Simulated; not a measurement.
# Li2Pt2Se4S, a composed functional: a self-consistent calculation at fixed positions

Program: an electronic-structure code (development build), plane waves with its own PAW datasets. The cell is a crystal's, with a point defect. It was generated, and needn't be a real material.

## Input

Lengths are in Å, energies in eV and positions fractional. Keys for the starting density, mixing and convergence are left out.

```yaml
crystal:
  lattice:
    - [5.561366, 0.00327, -0.121707]
    - [-0.144627, 5.686425, -0.047718]
    - [-0.203444, -0.323003, 5.590144]
  atoms:
    - { symbol: Li, position: [0.286895, 0.723105, 0.070608] }
    - { symbol: Li, position: [0.723997, 0.28036, 0.953623] }
    - { symbol: Pt, position: [0.202515, 0.246781, 0.459896] }
    - { symbol: Pt, position: [0.807248, 0.758657, 0.526738] }
    - { symbol: Se, position: [0.245973, 0.727757, 0.493517] }
    - { symbol: Se, position: [0.756831, 0.265362, 0.493644] }
    - { symbol: Se, position: [0.249131, 0.268844, 0.026599] }
    - { symbol: Se, position: [0.734154, 0.732245, 0.965276] }
    - { symbol: S, position: [0.453192, 0.980461, 0.709878] }
kpoints:
  mp_grid: { grid: [3, 2, 2], shift: [0, 0, 0] }
magnetization:
  spin_polarized: false
scf:
  occupations: { method: gaussian, width: 0.0287 }
hamiltonian:
  pseudopotentials: { kind: paw }
  xc:
    exchange: pbe
    correlation: pbe
    exx: { coeff: 0.385, omega: 0.282 }
basis:
  ecutwfc: 420
```

## Result

The hybrid ran on the mesh above. Its free energy and density were then corrected to a 3×3×3 mesh, by adding the change that a PBE run showed between the two meshes.

- Free energy: -48250.6545 eV per cell, -5361.1838 eV per atom (its zero depends on the PAW datasets)
- Valence electrons: 112
- k-points at the start of the run: 8
- Spin: not polarised

Electrons near each atom are the smooth valence density's integral over a sphere (radii in Å: Li 1.40, Pt 1.40, Se 1.40, S 1.32). The spheres may overlap, only waves up to 11 Å⁻¹ are summed, and the values aren't ionic charges.

| Atom | Electrons |
|---|---|
| Li 1 | 2.77 |
| Li 2 | 2.71 |
| Pt 3 | 16.96 |
| Pt 4 | 16.92 |
| Se 5 | 15.27 |
| Se 6 | 14.93 |
| Se 7 | 15.01 |
| Se 8 | 14.98 |
| S 9 | 5.52 |

Long-wave Fourier components of the smooth valence density, as its integral over the cell times exp(-iG·r), in electrons:

| h k l | d, Å | Re | Im |
|---|---|---|---|
| 0 1 0 | 5.674 | -1.74 | 0.36 |
| 0 0 1 | 5.581 | -27.0 | 2.40 |
| 1 0 0 | 5.551 | 4.24 | -1.57 |
| 0 1 -1 | 4.119 | 6.90 | -4.12 |
| 1 0 -1 | 4.059 | 0.23 | 3.93 |
| 1 -1 0 | 4.026 | 18.4 | 1.30 |
| 1 1 0 | 3.913 | -23.6 | -1.34 |
| 0 1 1 | 3.853 | -11.5 | 2.93 |
| 1 0 1 | 3.823 | -20.6 | -3.31 |
| 1 1 -1 | 3.345 | -19.4 | 1.01 |
| 1 -1 1 | 3.271 | 23.4 | -0.78 |
| 1 -1 -1 | 3.259 | 17.9 | 3.02 |
| 1 1 1 | 3.079 | -18.7 | -5.36 |
| 0 2 0 | 2.837 | -62.0 | 0.63 |

This state isn't known to be the ground state.
